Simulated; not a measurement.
# Pr2Si4Au4, PBE: a self-consistent calculation at fixed positions

Program: an electronic-structure code (development build), plane waves with its own PAW datasets. The cell matches entry 1510459 of the Crystallography Open Database, at 1.045 times its volume per atom.

## Input

Lengths are in Å, energies in eV and positions fractional. Keys for the starting density, mixing and convergence are left out.

```yaml
crystal:
  lattice:
    - [0.0, 0.0, 10.34138583]
    - [4.36692672, 0.0, 0.0]
    - [0.0, 4.36692672, 0.0]
  atoms:
    - { symbol: Pr, position: [0.0, 0.0, 0.0], spin: 2.0 }
    - { symbol: Pr, position: [0.5, 0.5, 0.5], spin: -2.0 }
    - { symbol: Si, position: [0.39, 0.0, 0.0] }
    - { symbol: Si, position: [0.89, 0.5, 0.5] }
    - { symbol: Si, position: [0.11, 0.5, 0.5] }
    - { symbol: Si, position: [0.61, 0.0, 0.0] }
    - { symbol: Au, position: [0.25, 0.0, 0.5] }
    - { symbol: Au, position: [0.75, 0.5, 0.0] }
    - { symbol: Au, position: [0.25, 0.5, 0.0] }
    - { symbol: Au, position: [0.75, 0.0, 0.5] }
kpoints:
  mp_grid: { grid: [2, 4, 4], shift: [0.0, 0.0, 0.0] }
magnetization:
  spin_polarized: true
scf:
  occupations: { method: fermi_dirac, width: 0.0166 }
hamiltonian:
  pseudopotentials: { kind: paw }
  xc: pbe
basis:
  ecutwfc: 420
```

## Result

- Free energy: -69015.7212 eV per cell, -6901.5721 eV per atom (its zero depends on the PAW datasets)
- Energy extrapolated to zero smearing: -69015.7179 eV per cell
- Valence electrons: 118
- k-points at the start of the run: 20 (the crystal's symmetry wasn't imposed)
- Spin: collinear
- Total spin moment of the cell: about 0.0 μB

Electrons near each atom are the smooth valence density's integral over a sphere (radii in Å: Pr 1.40, Si 1.40, Au 1.40). The spheres may overlap, only waves up to 11 Å⁻¹ are summed, and the values aren't ionic charges. The spin moments are the program's own, from other spheres that don't overlap.

| Atom | Electrons | Spin moment, μB |
|---|---|---|
| Pr 1 | 10.39 | 2.17 |
| Pr 2 | 10.39 | -2.17 |
| Si 3 | 3.50 | 0.01 |
| Si 4 | 3.50 | -0.01 |
| Si 5 | 3.50 | -0.01 |
| Si 6 | 3.50 | 0.01 |
| Au 7 | 17.95 | 0.00 |
| Au 8 | 17.95 | 0.00 |
| Au 9 | 17.95 | 0.00 |
| Au 10 | 17.95 | 0.00 |

Long-wave Fourier components of the smooth valence density, as its integral over the cell times exp(-iG·r), in electrons:

| h k l | d, Å | Re | Im |
|---|---|---|---|
| 2 0 0 | 5.171 | -42.9 | 0.00 |
| 1 0 1 | 4.023 | 9.54 | 0.00 |
| 1 0 -1 | 4.023 | 9.54 | 0.00 |
| 1 1 0 | 4.023 | 9.54 | 0.00 |
| 1 -1 0 | 4.023 | 9.54 | 0.00 |
| 0 1 1 | 3.088 | -31.9 | 0.00 |
| 0 1 -1 | 3.088 | -31.9 | 0.00 |
| 3 0 1 | 2.706 | 10.9 | 0.00 |
| 3 0 -1 | 2.706 | 10.9 | 0.00 |
| 3 1 0 | 2.706 | 10.8 | 0.00 |
| 3 -1 0 | 2.706 | 10.8 | 0.00 |
| 2 1 1 | 2.651 | 51.2 | 0.00 |
| 2 1 -1 | 2.651 | 51.2 | 0.00 |
| 2 -1 1 | 2.651 | 51.2 | 0.00 |

This state isn't known to be the ground state. An open f shell has many self-consistent states, and a run often ends in a higher one.
